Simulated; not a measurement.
# F6BaPb, r2SCAN: a self-consistent calculation at fixed positions

Program: an electronic-structure code (development build), plane waves with its own PAW datasets. The cell is strained, with displaced atoms. It was generated, and needn't be a real material.

## Input

Lengths are in Å, energies in eV and positions fractional. Keys for the starting density, mixing and convergence are left out.

```yaml
crystal:
  lattice:
    - [5.099237, 0.119712, 0.180989]
    - [-0.487557, 4.873441, 0.04985]
    - [-0.444403, -0.603235, 4.929799]
  atoms:
    - { symbol: F, position: [0.28456, 0.275852, 0.879942] }
    - { symbol: F, position: [0.858974, 0.268398, 0.262703] }
    - { symbol: F, position: [0.280411, 0.883119, 0.284156] }
    - { symbol: F, position: [0.730821, 0.72941, 0.149269] }
    - { symbol: F, position: [0.703225, 0.151735, 0.716901] }
    - { symbol: F, position: [0.125868, 0.711936, 0.725573] }
    - { symbol: Ba, position: [0.494524, 0.50049, 0.511622] }
    - { symbol: Pb, position: [0.99373, 0.993943, 0.009976] }
kpoints:
  mp_grid: { grid: [4, 4, 4], shift: [0.5, 0.5, 0.0] }
magnetization:
  spin_polarized: false
scf:
  occupations: { method: fermi_dirac }
  lower_state_search: "off"
hamiltonian:
  pseudopotentials: { kind: paw }
  xc: r2scan
basis:
  ecutwfc: 500
```

## Result

- Free energy: -22748.6201 eV per cell, -2843.5775 eV per atom (its zero depends on the PAW datasets)
- Energy extrapolated to zero smearing: -22748.6201 eV per cell
- Valence electrons: 66
- k-points at the start of the run: 32
- Spin: not polarised

Electrons near each atom are the smooth valence density's integral over a sphere (radii in Å: F 0.96, Ba 1.40, Pb 1.40). The spheres may overlap, only waves up to 11 Å⁻¹ are summed, and the values aren't ionic charges.

| Atom | Electrons |
|---|---|
| F 1 | 6.72 |
| F 2 | 6.78 |
| F 3 | 6.74 |
| F 4 | 6.76 |
| F 5 | 6.72 |
| F 6 | 6.74 |
| Ba 7 | 7.40 |
| Pb 8 | 12.29 |

Long-wave Fourier components of the smooth valence density, as the integral over the cell of the density times exp(-iG·r), in electrons:

| h k l | d, Å | Re | Im |
|---|---|---|---|
| 1 0 0 | 5.078 | 7.44 | 0.54 |
| 0 0 1 | 4.950 | 8.42 | -1.00 |
| 0 1 0 | 4.856 | 8.50 | -0.68 |
| 0 1 -1 | 3.667 | 4.75 | 1.83 |
| 1 0 -1 | 3.666 | 5.26 | 1.46 |
| 1 -1 0 | 3.663 | 4.56 | -1.76 |
| 1 0 1 | 3.435 | 17.1 | -1.24 |
| 1 1 0 | 3.374 | 15.0 | 1.88 |
| 0 1 1 | 3.296 | 15.3 | -3.18 |
| 1 -1 1 | 2.993 | 15.2 | -1.59 |
| 1 1 -1 | 2.954 | 14.7 | 0.70 |
| 1 -1 -1 | 2.899 | 13.1 | 1.89 |
| 1 1 1 | 2.648 | -23.0 | 0.90 |
| 2 0 0 | 2.539 | -10.5 | 0.57 |

This state isn't known to be the ground state.
